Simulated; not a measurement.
# Si2Te2C2, a composed functional: a self-consistent calculation at fixed positions

Program: an electronic-structure code (development build), plane waves with its own PAW datasets. The cell is a known structure type with other elements put in, then strained and with its atoms displaced. It was generated, and needn't be a real material.

## Input

Lengths are in Å, energies in eV and positions fractional. Keys for the starting density, mixing and convergence are left out.

```yaml
crystal:
  lattice:
    - [4.282765, 0.087735, -0.01979]
    - [0.087735, 4.160629, -0.015366]
    - [-0.031633, -0.024561, 6.664567]
  atoms:
    - { symbol: Si, position: [0.227609, 0.245139, 0.182284] }
    - { symbol: Si, position: [0.729908, 0.732482, 0.798202] }
    - { symbol: Te, position: [0.78964, 0.243465, 0.02473] }
    - { symbol: Te, position: [0.248969, 0.777768, 0.011693] }
    - { symbol: C, position: [0.313765, 0.244767, 0.691133] }
    - { symbol: C, position: [0.748266, 0.754987, 0.310045] }
kpoints:
  mp_grid: { grid: [4, 4, 3], shift: [0.0, 0.0, 0.0] }
magnetization:
  spin_polarized: false
scf:
  occupations: { method: fermi_dirac }
  lower_state_search: "off"
hamiltonian:
  pseudopotentials: { kind: paw }
  xc: { exchange: r2scan, correlation: pbe }
basis:
  ecutwfc: 500
```

## Result

- Free energy: -15749.5252 eV per cell, -2624.9209 eV per atom (its zero depends on the PAW datasets)
- Energy extrapolated to zero smearing: -15749.4612 eV per cell
- Valence electrons: 48
- k-points at the start of the run: 26
- Spin: not polarised

Electrons near each atom are the smooth valence density's integral over a sphere (radii in Å: Si 1.40, Te 1.40, C 1.06). The spheres may overlap, only waves up to 11 Å⁻¹ are summed, and the values aren't ionic charges.

| Atom | Electrons |
|---|---|
| Si 1 | 4.11 |
| Si 2 | 3.31 |
| Te 3 | 14.62 |
| Te 4 | 14.57 |
| C 5 | 3.00 |
| C 6 | 3.04 |

Long-wave Fourier components of the smooth valence density, as its integral over the cell times exp(-iG·r), in electrons:

| h k l | d, Å | Re | Im |
|---|---|---|---|
| 0 0 1 | 6.664 | 27.3 | -3.08 |
| 1 0 0 | 4.280 | 1.85 | -0.16 |
| 0 1 0 | 4.158 | 2.55 | -0.23 |
| 1 0 -1 | 3.616 | 0.53 | 1.03 |
| 1 0 1 | 3.586 | 5.71 | -2.47 |
| 0 1 -1 | 3.539 | 1.04 | 0.13 |
| 0 1 1 | 3.516 | 3.28 | -0.68 |
| 0 0 2 | 3.332 | 14.4 | -4.87 |
| 1 1 0 | 3.046 | 12.2 | -3.20 |
| 1 -1 0 | 2.922 | -11.9 | 0.34 |
| 1 1 -1 | 2.783 | 18.7 | -1.86 |
| 1 1 1 | 2.758 | 16.5 | -5.41 |
| 1 -1 -1 | 2.678 | -18.0 | -0.52 |
| 1 -1 1 | 2.675 | -15.7 | 2.84 |

This state isn't known to be the ground state.
